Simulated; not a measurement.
# Li4O8Ga4F, PBE: a self-consistent calculation at fixed positions

Program: an electronic-structure code (development build), plane waves with its own PAW datasets. The cell is a crystal's, with a point defect. It was generated, and needn't be a real material.

## Input

Lengths are in Å, energies in eV and positions fractional. Keys for the starting density, mixing and convergence are left out.

```yaml
crystal:
  lattice:
    - [5.56435, 0.001, -0.006515]
    - [0.00118, 6.584698, 0.010728]
    - [-0.006044, 0.008433, 5.181825]
  atoms:
    - { symbol: Li, position: [0.375965, 0.111099, 0.514225] }
    - { symbol: Li, position: [0.58287, 0.874936, 0.014808] }
    - { symbol: Li, position: [0.079171, 0.600499, 0.065929] }
    - { symbol: Li, position: [0.929637, 0.338921, 0.543336] }
    - { symbol: O, position: [0.022792, 0.113617, 0.352451] }
    - { symbol: O, position: [0.942307, 0.912633, 0.890565] }
    - { symbol: O, position: [0.45424, 0.615451, 0.857391] }
    - { symbol: O, position: [0.574899, 0.397132, 0.363878] }
    - { symbol: Ga, position: [0.088436, 0.122138, 0.005149] }
    - { symbol: Ga, position: [0.944081, 0.833584, 0.478892] }
    - { symbol: Ga, position: [0.440318, 0.624711, 0.495734] }
    - { symbol: Ga, position: [0.570471, 0.366143, 7.5e-05] }
    - { symbol: O, position: [0.416343, 0.143883, 0.886893] }
    - { symbol: O, position: [0.561516, 0.849462, 0.41694] }
    - { symbol: O, position: [0.087335, 0.634891, 0.361224] }
    - { symbol: O, position: [0.908654, 0.36628, 0.900776] }
    - { symbol: F, position: [0.754737, 0.613665, 0.300759] }
kpoints:
  mp_grid: { grid: [3, 3, 4], shift: [0.0, 0.0, 0.0] }
magnetization:
  spin_polarized: false
scf:
  occupations: { method: fermi_dirac }
  lower_state_search: "off"
hamiltonian:
  pseudopotentials: { kind: paw }
  xc: pbe
basis:
  ecutwfc: 420
```

## Result

- Free energy: -21301.0869 eV per cell, -1253.0051 eV per atom (its zero depends on the PAW datasets)
- Energy extrapolated to zero smearing: -21300.9977 eV per cell
- Valence electrons: 119
- k-points at the start of the run: 19
- Spin: not polarised

Electrons near each atom are the smooth valence density's integral over a sphere (radii in Å: Li 1.40, O 0.95, Ga 1.40, F 0.96). The spheres may overlap, only waves up to 11 Å⁻¹ are summed, and the values aren't ionic charges.

| Atom | Electrons |
|---|---|
| Li 1 | 3.11 |
| Li 2 | 3.13 |
| Li 3 | 4.48 |
| Li 4 | 3.53 |
| O 5 | 5.71 |
| O 6 | 5.71 |
| O 7 | 5.70 |
| O 8 | 5.70 |
| Ga 9 | 13.42 |
| Ga 10 | 13.06 |
| Ga 11 | 13.75 |
| Ga 12 | 13.08 |
| O 13 | 5.74 |
| O 14 | 5.78 |
| O 15 | 5.89 |
| O 16 | 5.70 |
| F 17 | 6.80 |

Long-wave Fourier components of the smooth valence density, as its integral over the cell times exp(-iG·r), in electrons:

| h k l | d, Å | Re | Im |
|---|---|---|---|
| 0 1 0 | 6.585 | -6.77 | 5.21 |
| 1 0 0 | 5.564 | 0.12 | 6.13 |
| 0 0 1 | 5.182 | -0.76 | -9.36 |
| 1 1 0 | 4.251 | 19.3 | -7.51 |
| 1 -1 0 | 4.249 | 26.8 | -7.31 |
| 0 1 1 | 4.079 | 10.8 | -25.3 |
| 0 1 -1 | 4.066 | -2.77 | -35.2 |
| 1 0 -1 | 3.796 | -4.49 | 2.38 |
| 1 0 1 | 3.788 | 6.50 | -6.49 |
| 0 2 0 | 3.292 | -3.47 | -7.82 |
| 1 -1 -1 | 3.292 | 5.35 | -5.20 |
| 1 1 1 | 3.287 | 0.45 | -4.52 |
| 1 1 -1 | 3.286 | 2.60 | -8.42 |
| 1 -1 1 | 3.280 | -4.43 | -11.6 |

This state isn't known to be the ground state.
